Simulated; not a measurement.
# Pr5Ge5B6Si, PBE: a self-consistent calculation at fixed positions

Program: an electronic-structure code (development build), plane waves with its own PAW datasets. The cell is a stack of two films. It was generated, and needn't be a real material.

## Input

Lengths are in Å, energies in eV and positions fractional. Keys for the starting density, mixing and convergence are left out.

```yaml
crystal:
  lattice:
    - [4.045462, -0.03176, 0.031223]
    - [0.03176, -3.948763, 0.040399]
    - [0.18322, -0.237065, 23.868805]
  atoms:
    - { symbol: Pr, position: [0.562206, 0.223329, 0.043683] }
    - { symbol: Pr, position: [0.579444, 0.187311, 0.197188] }
    - { symbol: Pr, position: [0.551056, 0.199528, 0.355223] }
    - { symbol: Pr, position: [0.537889, 0.266757, 0.518345] }
    - { symbol: Pr, position: [0.549381, 0.183058, 0.667033] }
    - { symbol: Ge, position: [0.016883, 0.716265, 0.116181] }
    - { symbol: Ge, position: [0.044769, 0.705971, 0.274917] }
    - { symbol: Ge, position: [0.055158, 0.723702, 0.433632] }
    - { symbol: Ge, position: [0.060612, 0.739431, 0.590525] }
    - { symbol: Ge, position: [0.011594, 0.722551, 0.750358] }
    - { symbol: B, position: [0.389768, 0.577785, 0.958535] }
    - { symbol: B, position: [0.050586, 0.864451, 0.960208] }
    - { symbol: B, position: [0.348827, 0.169722, 0.960974] }
    - { symbol: B, position: [0.656046, 0.862274, 0.958723] }
    - { symbol: B, position: [0.367843, 0.889302, 0.903156] }
    - { symbol: B, position: [0.321545, 0.856794, 0.827917] }
    - { symbol: Si, position: [0.867595, 0.383989, 0.871384] }
kpoints:
  mp_grid: { grid: [5, 5, 1], shift: [0.0, 0.5, 0.0] }
magnetization:
  spin_polarized: false
scf:
  occupations: { method: fermi_dirac }
  lower_state_search: "off"
hamiltonian:
  pseudopotentials: { kind: paw }
  xc: pbe
basis:
  ecutwfc: 420
```

## Result

- Free energy: -57713.6433 eV per cell, -3394.9202 eV per atom (its zero depends on the PAW datasets)
- Energy extrapolated to zero smearing: -57712.5016 eV per cell
- Valence electrons: 157
- k-points at the start of the run: 13
- Spin: not polarised

Electrons near each atom are the smooth valence density's integral over a sphere (radii in Å: Pr 1.40, Ge 1.40, B 1.15, Si 1.40). The spheres may overlap, only waves up to 11 Å⁻¹ are summed, and the values aren't ionic charges.

| Atom | Electrons |
|---|---|
| Pr 1 | 10.58 |
| Pr 2 | 10.33 |
| Pr 3 | 10.31 |
| Pr 4 | 10.35 |
| Pr 5 | 10.33 |
| Ge 6 | 12.72 |
| Ge 7 | 12.69 |
| Ge 8 | 12.67 |
| Ge 9 | 12.75 |
| Ge 10 | 12.59 |
| B 11 | 3.58 |
| B 12 | 3.29 |
| B 13 | 3.65 |
| B 14 | 3.69 |
| B 15 | 3.18 |
| B 16 | 2.36 |
| Si 17 | 2.58 |

Long-wave Fourier components of the smooth valence density, as its integral over the cell times exp(-iG·r), in electrons:

| h k l | d, Å | Re | Im |
|---|---|---|---|
| 0 0 1 | 23.863 | -8.62 | -10.2 |
| 0 0 2 | 11.931 | 2.62 | -12.6 |
| 0 0 3 | 7.954 | 7.09 | -2.50 |
| 0 0 4 | 5.966 | 3.05 | 0.45 |
| 0 0 5 | 4.773 | -0.69 | 5.70 |
| 1 0 0 | 4.045 | 14.7 | -3.34 |
| 1 0 1 | 3.998 | -4.31 | 3.56 |
| 1 0 -1 | 3.978 | -11.2 | 3.13 |
| 0 0 6 | 3.977 | -18.7 | 9.69 |
| 0 1 0 | 3.948 | 2.23 | 21.7 |
| 0 1 1 | 3.908 | -0.16 | -2.15 |
| 0 1 -1 | 3.882 | 7.25 | -6.11 |
| 1 0 2 | 3.848 | -7.93 | -4.57 |
| 1 0 -2 | 3.813 | -17.5 | 0.03 |

This state isn't known to be the ground state.
